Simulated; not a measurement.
# Se2Cd2, PBE with spin-orbit coupling: a self-consistent calculation at fixed positions

Program: an electronic-structure code (development build), plane waves with its own PAW datasets. The cell is a crystal's, with a point defect. It was generated, and needn't be a real material.

## Input

Lengths are in Å, energies in eV and positions fractional. Keys for the starting density, mixing and convergence are left out.

```yaml
crystal:
  lattice:
    - [2.203903, 3.804082, -0.02127]
    - [-2.176457, 3.788236, -0.029807]
    - [0.013921, -0.048085, 7.09475]
  atoms:
    - { symbol: Se, position: [0.267032, 0.430873, 0.988671] }
    - { symbol: Cd, position: [0.5827, 0.804343, 0.494839] }
    - { symbol: Cd, position: [0.30887, 0.338952, 0.384382] }
    - { symbol: Se, position: [0.586342, 0.63024, 0.927226] }
kpoints:
  mp_grid: { grid: [5, 5, 3], shift: [0.5, 0.0, 0.5] }
magnetization:
  noncollinear: true
  spin_orbit: true
scf:
  occupations: { method: gaussian, width: 0.1938 }
hamiltonian:
  pseudopotentials: { kind: paw_fr }
  xc: pbe
basis:
  ecutwfc: 420
```

## Result

- Free energy: -27449.6962 eV per cell, -6862.4240 eV per atom (its zero depends on the PAW datasets)
- Energy extrapolated to zero smearing: -27449.6787 eV per cell
- Valence electrons: 72
- k-points at the start of the run: 38
- Spin: spinor wavefunctions, with every site's spin moment under 0.01 μB

Electrons near each atom are the smooth valence density's integral over a sphere (radii in Å: Se 1.40, Cd 1.40). The spheres may overlap, only waves up to 11 Å⁻¹ are summed, and the values aren't ionic charges.

| Atom | Electrons |
|---|---|
| Se 1 | 15.32 |
| Cd 2 | 18.99 |
| Cd 3 | 19.04 |
| Se 4 | 15.30 |

Long-wave Fourier components of the smooth valence density, as its integral over the cell times exp(-iG·r), in electrons:

| h k l | d, Å | Re | Im |
|---|---|---|---|
| 0 0 1 | 7.094 | -4.18 | -5.24 |
| 1 0 0 | 3.806 | -30.8 | -12.6 |
| 1 1 0 | 3.796 | -22.2 | 1.89 |
| 0 1 0 | 3.782 | -22.5 | 5.23 |
| 0 0 2 | 3.547 | 35.7 | 26.9 |
| 1 1 -1 | 3.366 | 4.20 | -5.42 |
| 1 0 -1 | 3.358 | 16.7 | -2.63 |
| 0 1 -1 | 3.352 | -5.75 | -2.26 |
| 1 0 1 | 3.349 | -4.24 | -3.81 |
| 1 1 1 | 3.328 | 27.3 | 8.40 |
| 0 1 1 | 3.323 | -27.6 | -1.02 |
| 1 1 -2 | 2.609 | -9.17 | 3.33 |
| 0 1 -2 | 2.600 | -13.9 | 23.0 |
| 1 0 -2 | 2.599 | -25.3 | 9.92 |

This state isn't known to be the ground state.
